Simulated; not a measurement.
# Cu2Ga2H3W, r2SCAN: a self-consistent calculation at fixed positions

Program: an electronic-structure code (development build), plane waves with its own PAW datasets. The cell is a crystal's, with a point defect. It was generated, and needn't be a real material.

## Input

Lengths are in Å, energies in eV and positions fractional. Keys for the starting density, mixing and convergence are left out.

```yaml
crystal:
  lattice:
    - [0.088027, 4.771385, -0.086883]
    - [4.746086, 0.088027, -0.009635]
    - [2.426492, 2.514787, -4.676152]
  atoms:
    - { symbol: Cu, position: [0.006242, 0.009992, 0.006496] }
    - { symbol: Cu, position: [0.764135, 0.235488, 0.497312] }
    - { symbol: Ga, position: [0.494368, 0.506169, 0.001548] }
    - { symbol: Ga, position: [0.243262, 0.736765, 0.512376] }
    - { symbol: H, position: [0.376093, 0.373915, 0.740888] }
    - { symbol: W, position: [0.602872, 0.121534, 0.243868] }
    - { symbol: H, position: [0.861974, 0.850108, 0.75146] }
    - { symbol: H, position: [0.12894, 0.629692, 0.250278] }
kpoints:
  mp_grid: { grid: [4, 4, 4], shift: [0.0, 0.0, 0.0] }
magnetization:
  spin_polarized: false
scf:
  occupations: { method: fermi_dirac }
  lower_state_search: "off"
hamiltonian:
  pseudopotentials: { kind: paw }
  xc: r2scan
basis:
  ecutwfc: 500
```

## Result

- Free energy: -31273.4438 eV per cell, -3909.1805 eV per atom (its zero depends on the PAW datasets)
- Energy extrapolated to zero smearing: -31273.3750 eV per cell
- Valence electrons: 81
- k-points at the start of the run: 36
- Spin: not polarised

Electrons near each atom are the smooth valence density's integral over a sphere (radii in Å: Cu 1.40, Ga 1.40, H 0.66, W 1.40). The spheres may overlap, only waves up to 11 Å⁻¹ are summed, and the values aren't ionic charges.

| Atom | Electrons |
|---|---|
| Cu 1 | 18.96 |
| Cu 2 | 18.58 |
| Ga 3 | 12.72 |
| Ga 4 | 12.64 |
| H 5 | 0.58 |
| W 6 | 13.78 |
| H 7 | 0.60 |
| H 8 | 0.59 |

Long-wave Fourier components of the smooth valence density, as its integral over the cell times exp(-iG·r), in electrons:

| h k l | d, Å | Re | Im |
|---|---|---|---|
| 0 0 1 | 4.626 | 0.38 | -10.1 |
| 1 0 1 | 4.301 | 10.2 | 0.41 |
| 0 1 1 | 4.226 | -2.13 | -2.52 |
| 0 1 0 | 4.216 | 13.1 | -12.7 |
| 1 0 0 | 4.176 | 0.17 | 10.3 |
| 1 1 1 | 3.426 | 7.42 | -1.58 |
| 1 -1 0 | 3.302 | -7.18 | 3.08 |
| 1 1 2 | 2.791 | 47.2 | -10.9 |
| 1 -1 1 | 2.717 | 43.6 | 5.33 |
| 1 1 0 | 2.716 | 43.5 | 7.93 |
| 1 -1 -1 | 2.659 | 44.5 | -8.91 |
| 1 0 2 | 2.633 | 9.70 | 0.68 |
| 0 1 2 | 2.589 | 3.03 | -3.17 |
| 0 1 -1 | 2.582 | 9.40 | 8.98 |

This state isn't known to be the ground state.
